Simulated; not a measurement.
# HgCrF6, PBE with spin-orbit coupling: a self-consistent calculation at fixed positions

Program: an electronic-structure code (development build), plane waves with its own PAW datasets. The cell is a known structure type with other elements put in, then strained and with its atoms displaced. It was generated, and needn't be a real material.

## Input

Lengths are in Å, energies in eV and positions fractional. Keys for the starting density, mixing and convergence are left out.

```yaml
crystal:
  lattice:
    - [2.653171, 4.416038, -0.025678]
    - [-2.613698, 4.393248, -0.046372]
    - [0.005731, -2.974398, 4.735283]
  atoms:
    - { symbol: Hg, position: [0.486342, 0.51658, 0.510374] }
    - { symbol: Cr, position: [0.973305, 0.991106, 0.971572], spin: 3, spin_axis: [0.97773, 0.19389, 0.0803] }
    - { symbol: F, position: [0.235031, 0.625055, 0.750422] }
    - { symbol: F, position: [0.905396, 0.214775, 0.749626] }
    - { symbol: F, position: [0.600426, 0.943176, 0.764612] }
    - { symbol: F, position: [0.786274, 0.362655, 0.230107] }
    - { symbol: F, position: [0.085774, 0.782504, 0.228706] }
    - { symbol: F, position: [0.426925, 0.059525, 0.255297] }
kpoints:
  mp_grid: { grid: [4, 4, 4], shift: [0.5, 0.5, 0.0] }
magnetization:
  noncollinear: true
  spin_orbit: true
scf:
  occupations: { method: fermi_dirac }
hamiltonian:
  pseudopotentials: { kind: paw_fr }
  xc: pbe
basis:
  ecutwfc: 420
```

## Result

- Free energy: -22080.6049 eV per cell, -2760.0756 eV per atom (its zero depends on the PAW datasets)
- Energy extrapolated to zero smearing: -22080.5255 eV per cell
- Valence electrons: 76
- k-points at the start of the run: 64
- Spin: spinor wavefunctions
- Total spin moment of the cell: about (0.6, -0.8, 1.7) μB

Electrons near each atom are the smooth valence density's integral over a sphere (radii in Å: Hg 1.40, Cr 1.40, F 0.96). The spheres may overlap, only waves up to 11 Å⁻¹ are summed, and the values aren't ionic charges. The spin moments are the program's own, under a smooth weight round each atom that overlaps its neighbours', so an atom can show some of a neighbour's spin and they needn't add up to the total.

| Atom | Electrons | Spin moment (x, y, z), μB |
|---|---|---|
| Hg 1 | 18.58 | -0.02, 0.02, -0.05 |
| Cr 2 | 14.18 | 0.62, -0.79, 1.67 |
| F 3 | 6.73 | 0.03, -0.03, 0.07 |
| F 4 | 6.69 | 0.04, -0.05, 0.10 |
| F 5 | 6.71 | 0.05, -0.07, 0.15 |
| F 6 | 6.66 | 0.03, -0.04, 0.09 |
| F 7 | 6.68 | 0.03, -0.04, 0.09 |
| F 8 | 6.63 | -0.01, 0.01, -0.02 |

Long-wave Fourier components of the smooth valence density, as its integral over the cell times exp(-iG·r), in electrons:

| h k l | d, Å | Re | Im |
|---|---|---|---|
| 0 0 1 | 4.711 | -2.88 | 3.00 |
| 1 0 0 | 4.319 | -2.77 | 1.56 |
| 0 1 0 | 4.271 | 1.37 | 1.76 |
| 1 1 -1 | 4.224 | -0.66 | -1.00 |
| 0 1 -1 | 3.824 | 26.1 | -1.02 |
| 1 0 -1 | 3.821 | 26.1 | 3.12 |
| 1 1 0 | 3.711 | 28.3 | 3.21 |
| 1 0 1 | 2.786 | 19.6 | 3.55 |
| 1 1 -2 | 2.778 | 17.0 | 2.08 |
| 0 1 1 | 2.759 | 18.6 | 0.25 |
| 1 -1 0 | 2.633 | 1.25 | 4.35 |
| 2 1 -1 | 2.574 | 6.82 | 4.60 |
| 1 2 -1 | 2.555 | 6.79 | 0.54 |
| 0 1 -2 | 2.410 | -7.18 | -3.83 |

This state isn't known to be the ground state.
